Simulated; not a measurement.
# Os4C, revPBE: a self-consistent calculation at fixed positions

Program: an electronic-structure code (development build), plane waves with its own PAW datasets. The cell is a known structure type with other elements put in, at an estimated volume. It was generated, and needn't be a real material.

## Input

Lengths are in Å, energies in eV and positions fractional. Keys for the starting density, mixing and convergence are left out.

```yaml
crystal:
  lattice:
    - [0.0, 0.0, 3.631696]
    - [2.928457, -2.928457, 1.815848]
    - [2.928457, 2.928457, -1.815848]
  atoms:
    - { symbol: Os, position: [0.4, 0.8, 0.6] }
    - { symbol: Os, position: [0.2, 0.4, 0.8] }
    - { symbol: Os, position: [0.6, 0.2, 0.4] }
    - { symbol: Os, position: [0.8, 0.6, 0.2] }
    - { symbol: C, position: [0.0, 0.0, 0.0] }
kpoints:
  mp_grid: { grid: [6, 4, 4], shift: [0.0, 0.5, 0.5] }
magnetization:
  spin_polarized: false
scf:
  occupations: { method: methfessel_paxton, width: 0.0389 }
  lower_state_search: "off"
hamiltonian:
  pseudopotentials: { kind: paw }
  xc: revpbe
basis:
  ecutwfc: 420
```

## Result

- Free energy: -45820.7516 eV per cell, -9164.1503 eV per atom (its zero depends on the PAW datasets)
- Energy extrapolated to zero smearing: -45820.7516 eV per cell
- Valence electrons: 68
- k-points at the start of the run: 48
- Spin: not polarised

Electrons near each atom are the smooth valence density's integral over a sphere (radii in Å: Os 1.40, C 1.06). The spheres may overlap, only waves up to 11 Å⁻¹ are summed, and the values aren't ionic charges.

| Atom | Electrons |
|---|---|
| Os 1 | 15.39 |
| Os 2 | 15.39 |
| Os 3 | 15.39 |
| Os 4 | 15.39 |
| C 5 | 3.39 |

Long-wave Fourier components of the smooth valence density, as its integral over the cell times exp(-iG·r), in electrons:

| h k l | d, Å | Re | Im |
|---|---|---|---|
| 0 0 1 | 4.141 | -8.82 | 0.00 |
| 0 1 0 | 4.141 | -8.82 | 0.00 |
| 1 1 0 | 3.087 | -7.03 | 0.00 |
| 1 0 0 | 3.087 | -7.03 | 0.00 |
| 1 0 -1 | 3.087 | -7.04 | 0.00 |
| 1 1 -1 | 3.087 | -7.04 | 0.00 |
| 0 1 1 | 2.929 | -6.61 | 0.00 |
| 0 1 -1 | 2.929 | -6.60 | 0.00 |
| 1 2 0 | 2.124 | 23.9 | 0.00 |
| 1 2 -1 | 2.124 | -4.33 | 0.00 |
| 1 -1 0 | 2.124 | -4.33 | 0.00 |
| 1 0 1 | 2.124 | 23.9 | 0.00 |
| 1 0 -2 | 2.124 | -4.32 | 0.00 |
| 1 1 1 | 2.124 | -4.33 | 0.00 |

This state isn't known to be the ground state.
